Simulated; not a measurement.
# Sb2Au2Eu2, PBE: a self-consistent calculation at fixed positions

Program: an electronic-structure code (development build), plane waves with its own PAW datasets. The cell matches entry 7209387 of the Crystallography Open Database, at 0.999 times its volume per atom.

## Input

Lengths are in Å, energies in eV and positions fractional. Keys for the starting density, mixing and convergence are left out.

```yaml
crystal:
  lattice:
    - [4.66794918, 0.0, 0.0]
    - [-2.33397459, 4.04255996, 0.0]
    - [0.0, 0.0, 8.48409012]
  atoms:
    - { symbol: Sb, position: [0.3333, 0.6667, 0.25] }
    - { symbol: Sb, position: [0.6666, 0.3333, 0.75] }
    - { symbol: Au, position: [0.3333, 0.6667, 0.75] }
    - { symbol: Au, position: [0.6666, 0.3333, 0.25] }
    - { symbol: Eu, position: [0.0, 0.0, 0.0] }
    - { symbol: Eu, position: [0.0, 0.0, 0.5] }
kpoints:
  mp_grid: { grid: [5, 5, 2], shift: [0.0, 0.0, 0.0] }
magnetization:
  spin_polarized: true
scf:
  occupations: { method: gaussian, width: 0.0133 }
hamiltonian:
  pseudopotentials: { kind: paw }
  xc: pbe
basis:
  ecutwfc: 420
```

## Result

- Free energy: -56805.7822 eV per cell, -9467.6304 eV per atom (its zero depends on the PAW datasets)
- Energy extrapolated to zero smearing: -56805.7819 eV per cell
- Valence electrons: 102
- k-points at the start of the run: 18
- Spin: collinear
- Total spin moment of the cell: about 14.0 μB

Electrons near each atom are the smooth valence density's integral over a sphere (radii in Å: Sb 1.40, Au 1.40, Eu 1.40). The spheres may overlap, only waves up to 11 Å⁻¹ are summed, and the values aren't ionic charges. The spin moments are the program's own, from other spheres that don't overlap.

| Atom | Electrons | Spin moment, μB |
|---|---|---|
| Sb 1 | 13.26 | -0.03 |
| Sb 2 | 13.26 | -0.03 |
| Au 3 | 17.94 | -0.01 |
| Au 4 | 17.94 | -0.01 |
| Eu 5 | 14.75 | 6.84 |
| Eu 6 | 14.75 | 6.84 |

Long-wave Fourier components of the smooth valence density, as its integral over the cell times exp(-iG·r), in electrons:

| h k l | d, Å | Re | Im |
|---|---|---|---|
| 0 0 2 | 4.242 | -27.2 | 0.00 |
| 1 0 0 | 4.043 | -1.38 | -0.01 |
| 1 -1 0 | 4.043 | -1.38 | -0.01 |
| 0 1 0 | 4.043 | -1.37 | 0.00 |
| 1 0 1 | 3.649 | 5.69 | 0.00 |
| 1 0 -1 | 3.649 | -5.69 | 0.00 |
| 1 -1 1 | 3.649 | -5.69 | 0.00 |
| 1 -1 -1 | 3.649 | 5.69 | 0.00 |
| 0 1 1 | 3.649 | -5.69 | 0.00 |
| 0 1 -1 | 3.649 | 5.69 | 0.00 |
| 1 0 2 | 2.926 | 39.1 | 0.01 |
| 1 0 -2 | 2.926 | 39.1 | 0.01 |
| 1 -1 2 | 2.926 | 39.1 | 0.01 |
| 1 -1 -2 | 2.926 | 39.1 | 0.01 |

This state isn't known to be the ground state.
